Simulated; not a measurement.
# Tb2Cs2Cd2S6, LDA: a self-consistent calculation at fixed positions

Program: an electronic-structure code (development build), plane waves with its own PAW datasets. The cell is a known structure type with other elements put in, then strained and with its atoms displaced. It was generated, and needn't be a real material.

## Input

Lengths are in Å, energies in eV and positions fractional. Keys for the starting density, mixing and convergence are left out.

```yaml
crystal:
  lattice:
    - [4.279344, 0.024017, 0.041803]
    - [2.095057, -7.651473, 0.019166]
    - [-0.108986, -0.002435, -10.819851]
  atoms:
    - { symbol: Tb, position: [0.120817, 0.940749, 0.030401] }
    - { symbol: Tb, position: [0.982982, 0.993354, 0.490535] }
    - { symbol: Cs, position: [0.707539, 0.55143, 0.759935] }
    - { symbol: Cs, position: [0.195468, 0.535733, 0.268397] }
    - { symbol: Cd, position: [0.482075, 0.086146, 0.744947] }
    - { symbol: Cd, position: [0.480726, 0.880132, 0.262858] }
    - { symbol: S, position: [0.425889, 0.255519, 0.91856] }
    - { symbol: S, position: [0.609856, 0.712448, 0.455572] }
    - { symbol: S, position: [0.607231, 0.734697, 0.054154] }
    - { symbol: S, position: [0.437391, 0.212284, 0.533943] }
    - { symbol: S, position: [0.086436, 0.877311, 0.743507] }
    - { symbol: S, position: [0.965828, 0.117077, 0.249443] }
kpoints:
  mp_grid: { grid: [4, 3, 2], shift: [0.5, 0.5, 0.5] }
magnetization:
  spin_polarized: false
scf:
  occupations: { method: fermi_dirac }
  lower_state_search: "off"
hamiltonian:
  pseudopotentials: { kind: paw }
  xc: lda
basis:
  ecutwfc: 420
```

## Result

- Free energy: -51933.8299 eV per cell, -4327.8192 eV per atom (its zero depends on the PAW datasets)
- Energy extrapolated to zero smearing: -51932.9393 eV per cell
- Valence electrons: 132
- k-points at the start of the run: 12
- Spin: not polarised

Electrons near each atom are the smooth valence density's integral over a sphere (radii in Å: Tb 1.40, Cs 1.40, Cd 1.40, S 1.32). The spheres may overlap, only waves up to 11 Å⁻¹ are summed, and the values aren't ionic charges.

| Atom | Electrons |
|---|---|
| Tb 1 | 16.97 |
| Tb 2 | 16.82 |
| Cs 3 | 6.69 |
| Cs 4 | 6.71 |
| Cd 5 | 18.92 |
| Cd 6 | 18.91 |
| S 7 | 5.22 |
| S 8 | 5.24 |
| S 9 | 5.45 |
| S 10 | 5.29 |
| S 11 | 5.24 |
| S 12 | 5.25 |

Long-wave Fourier components of the smooth valence density, as its integral over the cell times exp(-iG·r), in electrons:

| h k l | d, Å | Re | Im |
|---|---|---|---|
| 0 0 1 | 10.818 | -3.81 | -3.81 |
| 0 1 0 | 7.663 | 55.6 | 14.1 |
| 0 1 1 | 6.254 | 18.3 | 3.73 |
| 0 1 -1 | 6.252 | -25.0 | 5.48 |
| 0 0 2 | 5.409 | -11.1 | 1.10 |
| 0 1 2 | 4.420 | 6.50 | -4.43 |
| 0 1 -2 | 4.418 | 3.01 | 5.96 |
| 1 0 0 | 4.133 | -13.1 | -11.4 |
| 1 1 0 | 4.109 | 0.94 | -10.0 |
| 1 0 -1 | 3.886 | 3.15 | -3.37 |
| 1 1 -1 | 3.865 | 17.8 | -0.17 |
| 1 0 1 | 3.837 | -7.07 | -16.2 |
| 0 2 0 | 3.832 | 25.8 | 3.75 |
| 1 1 1 | 3.817 | -16.6 | -13.6 |

This state isn't known to be the ground state.
